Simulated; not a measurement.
# Cs, a composed functional: a self-consistent calculation at fixed positions

Program: an electronic-structure code (development build), plane waves with its own PAW datasets. The cell is a known structure type with other elements put in, then strained and with its atoms displaced. It was generated, and needn't be a real material.

## Input

Lengths are in Å, energies in eV and positions fractional. Keys for the starting density, mixing and convergence are left out.

```yaml
crystal:
  lattice:
    - [-0.016408, 3.033996, 2.9546]
    - [2.974015, 0.015059, 2.923133]
    - [2.863813, 2.892327, 0.125261]
  atoms:
    - { symbol: Cs, position: [0.023595, 0.96726, 0.015832] }
kpoints:
  mp_grid: { grid: [5, 5, 6], shift: [0.5, 0.5, 0.0] }
magnetization:
  spin_polarized: false
scf:
  occupations: { method: fermi_dirac }
  lower_state_search: "off"
hamiltonian:
  pseudopotentials: { kind: paw }
  xc:
    exchange: { pbe: { weight: 1.0, kappa: 0.616, mu: 0.2599 } }
    correlation: { pbe: { weight: 1.0, beta: 0.0845 } }
basis:
  ecutwfc: 420
```

## Result

- Free energy: -5693.8887 eV per cell, -5693.8887 eV per atom (its zero depends on the PAW datasets)
- Energy extrapolated to zero smearing: -5693.8642 eV per cell
- Valence electrons: 9
- k-points at the start of the run: 76
- Spin: not polarised

Electrons near each atom are the smooth valence density's integral over a sphere (radii in Å: Cs 1.40). The spheres may overlap, only waves up to 11 Å⁻¹ are summed, and the values aren't ionic charges.

| Atom | Electrons |
|---|---|
| Cs 1 | 6.70 |

Long-wave Fourier components of the smooth valence density, as its integral over the cell times exp(-iG·r), in electrons:

| h k l | d, Å | Re | Im |
|---|---|---|---|
| 1 0 0 | 3.440 | 3.67 | -0.55 |
| 1 1 1 | 3.418 | 3.66 | -0.15 |
| 0 1 0 | 3.392 | 3.56 | 0.74 |
| 0 0 1 | 3.226 | 3.35 | -0.33 |
| 1 0 1 | 2.950 | 2.80 | -0.71 |
| 0 1 1 | 2.924 | 2.82 | 0.30 |
| 1 1 0 | 2.872 | 2.74 | 0.16 |
| 1 -1 0 | 2.124 | 0.88 | -0.32 |
| 2 1 1 | 2.117 | 0.90 | -0.17 |
| 1 2 1 | 2.085 | 0.82 | 0.14 |
| 1 1 2 | 2.032 | 0.69 | -0.10 |
| 1 0 -1 | 2.015 | 0.64 | -0.03 |
| 0 1 -1 | 2.004 | 0.59 | 0.18 |
| 2 0 1 | 1.818 | 0.20 | -0.08 |

This state isn't known to be the ground state.
